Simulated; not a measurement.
# Zr2Ga6, PBE: a self-consistent calculation at fixed positions

Program: an electronic-structure code (development build), plane waves with its own PAW datasets. The cell is a slab in vacuum. It was generated, and needn't be a real material.

## Input

Lengths are in Å, energies in eV and positions fractional. Keys for the starting density, mixing and convergence are left out.

```yaml
crystal:
  lattice:
    - [3.920948, 0.0, 0.0]
    - [2.085059, -4.683786, 0.0]
    - [0.0, 0.0, 23.22107618]
  atoms:
    - { symbol: Zr, position: [0.920927, 0.212974, 0.44463574] }
    - { symbol: Zr, position: [0.708971, 0.542617, 0.58955216] }
    - { symbol: Ga, position: [0.515246, 0.04095, 0.36604677] }
    - { symbol: Ga, position: [0.294408, 0.354634, 0.51878248] }
    - { symbol: Ga, position: [0.62791, 0.791513, 0.47896127] }
    - { symbol: Ga, position: [0.447656, 0.126716, 0.63395323] }
    - { symbol: Ga, position: [0.163797, 0.653154, 0.40348581] }
    - { symbol: Ga, position: [0.025689, 0.94651, 0.55049743] }
kpoints:
  mp_grid: { grid: [5, 4, 1], shift: [0.5, 0.0, 0.0] }
magnetization:
  spin_polarized: false
scf:
  occupations: { method: gaussian, width: 0.0169 }
  lower_state_search: "off"
hamiltonian:
  pseudopotentials: { kind: paw }
  xc: pbe
efield:
  axis: 3
  dipole_correction: true
basis:
  ecutwfc: 420
```

## Result

- Free energy: -31065.4905 eV per cell, -3883.1863 eV per atom (its zero depends on the PAW datasets)
- Energy extrapolated to zero smearing: -31065.4905 eV per cell
- Valence electrons: 102
- k-points at the start of the run: 11
- Spin: not polarised

Electrons near each atom are the smooth valence density's integral over a sphere (radii in Å: Zr 1.40, Ga 1.40). The spheres may overlap, only waves up to 11 Å⁻¹ are summed, and the values aren't ionic charges.

| Atom | Electrons |
|---|---|
| Zr 1 | 10.21 |
| Zr 2 | 10.06 |
| Ga 3 | 11.87 |
| Ga 4 | 12.34 |
| Ga 5 | 12.31 |
| Ga 6 | 11.86 |
| Ga 7 | 12.04 |
| Ga 8 | 12.23 |

Long-wave Fourier components of the smooth valence density, as its integral over the cell times exp(-iG·r), in electrons:

| h k l | d, Å | Re | Im |
|---|---|---|---|
| 0 0 1 | 23.221 | -86.8 | -1.23 |
| 0 0 2 | 11.611 | 49.8 | 1.73 |
| 0 0 3 | 7.740 | -11.1 | -1.01 |
| 0 0 4 | 5.805 | -11.8 | -0.90 |
| 0 1 0 | 4.684 | 12.1 | -2.26 |
| 0 0 5 | 4.644 | 13.5 | 3.41 |
| 0 1 1 | 4.591 | -1.72 | -1.24 |
| 0 1 -1 | 4.591 | -13.9 | 1.95 |
| 0 1 2 | 4.344 | -10.2 | 5.28 |
| 0 1 -2 | 4.344 | 6.92 | 1.80 |
| 0 1 3 | 4.007 | 15.0 | -5.68 |
| 0 1 -3 | 4.007 | 2.36 | -5.39 |
| 0 0 6 | 3.870 | -1.87 | -5.56 |
| 1 1 0 | 3.651 | -14.2 | 9.41 |

This state isn't known to be the ground state.
